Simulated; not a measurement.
# SnMn2ZrN, a composed functional: a self-consistent calculation at fixed positions

Program: an electronic-structure code (development build), plane waves with its own PAW datasets. The cell is a crystal's, with a point defect. It was generated, and needn't be a real material.

## Input

Lengths are in Å, energies in eV and positions fractional. Keys for the starting density, mixing and convergence are left out.

```yaml
crystal:
  lattice:
    - [4.080506, 0.066209, -0.084135]
    - [0.066209, 3.962145, 0.08348]
    - [-0.084135, 0.08348, 4.152786]
  atoms:
    - { symbol: Sn, position: [0.036466, 0.970186, 0.016368] }
    - { symbol: Mn, position: [0.975746, 0.489183, 0.544156], spin: 4.5 }
    - { symbol: Mn, position: [0.537532, 0.997115, 0.528249], spin: -4.5 }
    - { symbol: Zr, position: [0.526947, 0.425888, 0.013553] }
    - { symbol: "N", position: [0.563962, 0.497801, 0.515185] }
kpoints:
  mp_grid: { grid: [5, 5, 4], shift: [0, 0, 0] }
magnetization:
  spin_polarized: true
scf:
  occupations: { method: fermi_dirac, width: 0.0251 }
hamiltonian:
  pseudopotentials: { kind: paw }
  xc:
    exchange: pbe
    correlation: pbe
    exx: { coeff: 0.347, omega: 0.173 }
basis:
  ecutwfc: 420
```

## Result

- Free energy: -18396.9048 eV per cell, -3679.3810 eV per atom (its zero depends on the PAW datasets)
- Energy extrapolated to zero smearing: -18396.9043 eV per cell
- Valence electrons: 61
- k-points at the start of the run: 51
- Spin: collinear
- Total spin moment of the cell: about 0.5 μB

Electrons near each atom are the smooth valence density's integral over a sphere (radii in Å: Sn 1.40, Mn 1.40, Zr 1.40, N 1.02). The spheres may overlap, only waves up to 11 Å⁻¹ are summed, and the values aren't ionic charges. The spin moments are the program's own, from other spheres that don't overlap.

| Atom | Electrons | Spin moment, μB |
|---|---|---|
| Sn 1 | 12.73 | -0.03 |
| Mn 2 | 15.24 | 3.06 |
| Mn 3 | 14.92 | -3.43 |
| Zr 4 | 10.65 | 0.15 |
| N 5 | 5.42 | 0.01 |

Long-wave Fourier components of the smooth valence density, as its integral over the cell times exp(-iG·r), in electrons:

| h k l | d, Å | Re | Im |
|---|---|---|---|
| 0 0 1 | 4.147 | -9.37 | 4.12 |
| 1 0 0 | 4.076 | -1.56 | 5.32 |
| 0 1 0 | 3.958 | -1.04 | -2.33 |
| 1 0 -1 | 2.970 | 6.41 | -6.51 |
| 0 1 1 | 2.926 | 5.91 | -2.27 |
| 1 1 0 | 2.889 | -3.36 | 0.03 |
| 1 0 1 | 2.848 | 4.14 | -5.55 |
| 0 1 -1 | 2.805 | 5.59 | 1.13 |
| 1 -1 0 | 2.792 | -5.19 | -6.04 |
| 1 -1 -1 | 2.382 | 24.2 | -0.88 |
| 1 1 1 | 2.372 | 25.0 | -2.63 |
| 1 1 -1 | 2.370 | 24.2 | 6.63 |
| 1 -1 1 | 2.256 | 21.9 | -9.44 |
| 0 0 2 | 2.074 | 24.7 | -8.90 |

This state isn't known to be the ground state.
